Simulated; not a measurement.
# Hf2Cs2Cl6, PBE: a self-consistent calculation at fixed positions

Program: an electronic-structure code (development build), plane waves with its own PAW datasets. The cell is a known structure type with other elements put in, then strained and with its atoms displaced. It was generated, and needn't be a real material.

## Input

Lengths are in Å, energies in eV and positions fractional. Keys for the starting density, mixing and convergence are left out.

```yaml
crystal:
  lattice:
    - [3.81983, 6.576015, -0.057919]
    - [-3.702432, 6.508235, 0.020547]
    - [-0.065509, -0.018014, 6.128869]
  atoms:
    - { symbol: Hf, position: [0.009831, 0.961124, 0.997016] }
    - { symbol: Hf, position: [0.981078, 0.029895, 0.485338] }
    - { symbol: Cs, position: [0.331332, 0.363938, 0.812359] }
    - { symbol: Cs, position: [0.660573, 0.623592, 0.229873] }
    - { symbol: Cl, position: [0.150058, 0.180425, 0.287326] }
    - { symbol: Cl, position: [0.791146, 0.327793, 0.750613] }
    - { symbol: Cl, position: [0.687657, 0.138487, 0.24147] }
    - { symbol: Cl, position: [0.86213, 0.842739, 0.76428] }
    - { symbol: Cl, position: [0.177714, 0.62375, 0.272744] }
    - { symbol: Cl, position: [0.288666, 0.853661, 0.748163] }
kpoints:
  mp_grid: { grid: [3, 3, 3], shift: [0.5, 0.0, 0.0] }
magnetization:
  spin_polarized: false
scf:
  occupations: { method: fermi_dirac }
  lower_state_search: "off"
hamiltonian:
  pseudopotentials: { kind: paw }
  xc: pbe
basis:
  ecutwfc: 420
```

## Result

- Free energy: -49274.7570 eV per cell, -4927.4757 eV per atom (its zero depends on the PAW datasets)
- Energy extrapolated to zero smearing: -49274.6233 eV per cell
- Valence electrons: 112
- k-points at the start of the run: 14
- Spin: not polarised

Electrons near each atom are the smooth valence density's integral over a sphere (radii in Å: Hf 1.40, Cs 1.40, Cl 1.28). The spheres may overlap, only waves up to 11 Å⁻¹ are summed, and the values aren't ionic charges.

| Atom | Electrons |
|---|---|
| Hf 1 | 24.25 |
| Hf 2 | 24.17 |
| Cs 3 | 6.69 |
| Cs 4 | 6.69 |
| Cl 5 | 6.28 |
| Cl 6 | 6.26 |
| Cl 7 | 6.32 |
| Cl 8 | 6.42 |
| Cl 9 | 6.21 |
| Cl 10 | 6.34 |

Long-wave Fourier components of the smooth valence density, as its integral over the cell times exp(-iG·r), in electrons:

| h k l | d, Å | Re | Im |
|---|---|---|---|
| 1 0 0 | 6.571 | 47.8 | 0.93 |
| 1 1 0 | 6.541 | 51.1 | 5.26 |
| 0 1 0 | 6.470 | 42.7 | -0.46 |
| 0 0 1 | 6.128 | 2.02 | -2.03 |
| 1 0 -1 | 4.529 | -2.98 | -1.65 |
| 1 1 -1 | 4.484 | 1.51 | 5.72 |
| 0 1 1 | 4.484 | -3.47 | 9.42 |
| 1 1 1 | 4.460 | -2.85 | 9.56 |
| 1 0 1 | 4.435 | -0.95 | -3.66 |
| 0 1 -1 | 4.415 | 0.43 | 8.00 |
| 2 1 0 | 3.802 | 39.0 | 6.99 |
| 1 -1 0 | 3.760 | 37.9 | 0.26 |
| 1 2 0 | 3.744 | 36.4 | 3.17 |
| 2 0 0 | 3.285 | 18.9 | -0.06 |

This state isn't known to be the ground state.
